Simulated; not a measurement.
# Ru4Tb2GeSi3, PBE: a self-consistent calculation at fixed positions

Program: an electronic-structure code (development build), plane waves with its own PAW datasets. The cell is a crystal's, with a point defect. It was generated, and needn't be a real material.

## Input

Lengths are in Å, energies in eV and positions fractional. Keys for the starting density, mixing and convergence are left out.

```yaml
crystal:
  lattice:
    - [-2.135512, 2.243258, 4.95017]
    - [4.09528, -0.06786, -0.04678]
    - [1.999791, 6.041668, -4.710649]
  atoms:
    - { symbol: Ru, position: [0.153782, 0.27885, 0.601977] }
    - { symbol: Ru, position: [0.618912, 0.222018, 0.113091] }
    - { symbol: Ru, position: [0.378851, 0.737517, 0.877232] }
    - { symbol: Ru, position: [0.863665, 0.727691, 0.374369] }
    - { symbol: Tb, position: [0.006081, 0.044744, 0.992478] }
    - { symbol: Tb, position: [0.476863, 0.966373, 0.490856] }
    - { symbol: Ge, position: [0.0352, 0.382609, 0.31059] }
    - { symbol: Si, position: [0.556186, 0.367747, 0.823923] }
    - { symbol: Si, position: [0.436054, 0.603911, 0.170484] }
    - { symbol: Si, position: [0.945444, 0.62359, 0.690024] }
kpoints:
  mp_grid: { grid: [4, 5, 3], shift: [0.0, 0.0, 0.5] }
magnetization:
  spin_polarized: false
scf:
  occupations: { method: fermi_dirac }
  lower_state_search: "off"
hamiltonian:
  pseudopotentials: { kind: paw }
  xc: pbe
basis:
  ecutwfc: 420
```

## Result

- Free energy: -49600.4867 eV per cell, -4960.0487 eV per atom (its zero depends on the PAW datasets)
- Energy extrapolated to zero smearing: -49599.6220 eV per cell
- Valence electrons: 128
- k-points at the start of the run: 31
- Spin: not polarised

Electrons near each atom are the smooth valence density's integral over a sphere (radii in Å: Ru 1.40, Tb 1.40, Ge 1.40, Si 1.40). The spheres may overlap, only waves up to 11 Å⁻¹ are summed, and the values aren't ionic charges.

| Atom | Electrons |
|---|---|
| Ru 1 | 15.55 |
| Ru 2 | 15.65 |
| Ru 3 | 15.64 |
| Ru 4 | 15.53 |
| Tb 5 | 16.91 |
| Tb 6 | 16.90 |
| Ge 7 | 13.96 |
| Si 8 | 4.24 |
| Si 9 | 4.14 |
| Si 10 | 3.76 |

Long-wave Fourier components of the smooth valence density, as its integral over the cell times exp(-iG·r), in electrons:

| h k l | d, Å | Re | Im |
|---|---|---|---|
| 0 0 1 | 7.460 | -3.44 | -10.1 |
| 1 0 0 | 5.248 | 6.38 | -5.82 |
| 1 0 -1 | 4.860 | -23.8 | 13.2 |
| 1 0 1 | 3.886 | 16.5 | -4.89 |
| 1 -1 -1 | 3.801 | 15.3 | -6.29 |
| 0 1 0 | 3.744 | 11.6 | -6.98 |
| 0 0 2 | 3.730 | 21.0 | 9.60 |
| 1 -1 0 | 3.680 | -6.53 | 12.7 |
| 0 1 1 | 3.565 | -0.32 | 0.63 |
| 1 0 -2 | 3.444 | -5.61 | -9.84 |
| 0 1 -1 | 3.163 | 11.0 | -7.39 |
| 1 -1 -2 | 3.154 | 8.51 | 2.75 |
| 1 -1 1 | 2.957 | -3.07 | 6.21 |
| 0 1 2 | 2.864 | -2.60 | -4.35 |

This state isn't known to be the ground state.
